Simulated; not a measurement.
# Cs2Pd4N10, r2SCAN: a self-consistent calculation at fixed positions

Program: an electronic-structure code (development build), plane waves with its own PAW datasets. The cell is a known structure type with other elements put in, then strained and with its atoms displaced. It was generated, and needn't be a real material.

## Input

Lengths are in Å, energies in eV and positions fractional. Keys for the starting density, mixing and convergence are left out.

```yaml
crystal:
  lattice:
    - [-3.197177, 3.868921, 5.27271]
    - [6.333109, -0.024162, -0.019285]
    - [3.167864, 3.802834, -5.241992]
  atoms:
    - { symbol: Cs, position: [0.632182, 0.406244, 0.851398] }
    - { symbol: Cs, position: [0.356442, 0.627767, 0.139045] }
    - { symbol: Pd, position: [0.998484, 0.004885, 0.997405] }
    - { symbol: Pd, position: [0.492861, 0.012652, 0.496494] }
    - { symbol: Pd, position: [0.002333, 0.003391, 0.502278] }
    - { symbol: Pd, position: [0.980659, 0.489731, 0.499003] }
    - { symbol: "N", position: [0.337328, 0.091104, 0.15047] }
    - { symbol: "N", position: [0.65945, 0.911095, 0.831271] }
    - { symbol: "N", position: [0.051014, 0.380915, 0.798188] }
    - { symbol: "N", position: [0.704122, 0.868907, 0.478249] }
    - { symbol: "N", position: [0.959796, 0.124443, 0.188936] }
    - { symbol: "N", position: [0.315354, 0.627578, 0.541907] }
    - { symbol: "N", position: [0.965462, 0.652528, 0.197912] }
    - { symbol: "N", position: [0.298805, 0.131005, 0.545538] }
    - { symbol: "N", position: [0.03101, 0.8408, 0.806306] }
    - { symbol: "N", position: [0.668777, 0.367065, 0.434455] }
kpoints:
  mp_grid: { grid: [3, 4, 3], shift: [0.5, 0.0, 0.0] }
magnetization:
  spin_polarized: false
scf:
  occupations: { method: fermi_dirac }
  lower_state_search: "off"
hamiltonian:
  pseudopotentials: { kind: paw }
  xc: r2scan
basis:
  ecutwfc: 500
```

## Result

- Free energy: -43132.5032 eV per cell, -2695.7815 eV per atom (its zero depends on the PAW datasets)
- Energy extrapolated to zero smearing: -43132.1979 eV per cell
- Valence electrons: 140
- k-points at the start of the run: 19
- Spin: not polarised

Electrons near each atom are the smooth valence density's integral over a sphere (radii in Å: Cs 1.40, Pd 1.40, N 1.02). The spheres may overlap, only waves up to 11 Å⁻¹ are summed, and the values aren't ionic charges.

| Atom | Electrons |
|---|---|
| Cs 1 | 6.69 |
| Cs 2 | 6.69 |
| Pd 3 | 17.56 |
| Pd 4 | 17.55 |
| Pd 5 | 18.08 |
| Pd 6 | 17.90 |
| N 7 | 4.42 |
| N 8 | 4.44 |
| N 9 | 4.61 |
| N 10 | 4.55 |
| N 11 | 4.57 |
| N 12 | 4.44 |
| N 13 | 4.59 |
| N 14 | 4.62 |
| N 15 | 4.54 |
| N 16 | 4.60 |

Long-wave Fourier components of the smooth valence density, as its integral over the cell times exp(-iG·r), in electrons:

| h k l | d, Å | Re | Im |
|---|---|---|---|
| 1 0 0 | 6.217 | 29.1 | 0.38 |
| 0 0 1 | 6.170 | -30.0 | 0.69 |
| 1 -1 -1 | 5.437 | 28.6 | 1.22 |
| 0 1 0 | 5.408 | 28.3 | -0.91 |
| 1 0 -1 | 5.247 | 9.76 | -1.67 |
| 1 -1 0 | 4.902 | 1.62 | -2.61 |
| 0 1 1 | 4.866 | -0.44 | 1.89 |
| 1 0 1 | 3.836 | 1.41 | -0.80 |
| 2 -1 -1 | 3.600 | 0.97 | 2.73 |
| 1 1 0 | 3.569 | 1.45 | -0.93 |
| 1 -1 -2 | 3.567 | -1.72 | 0.17 |
| 0 1 -1 | 3.565 | -0.25 | 2.83 |
| 2 0 -1 | 3.193 | -26.3 | -2.77 |
| 1 0 -2 | 3.174 | 26.5 | 0.81 |

This state isn't known to be the ground state.
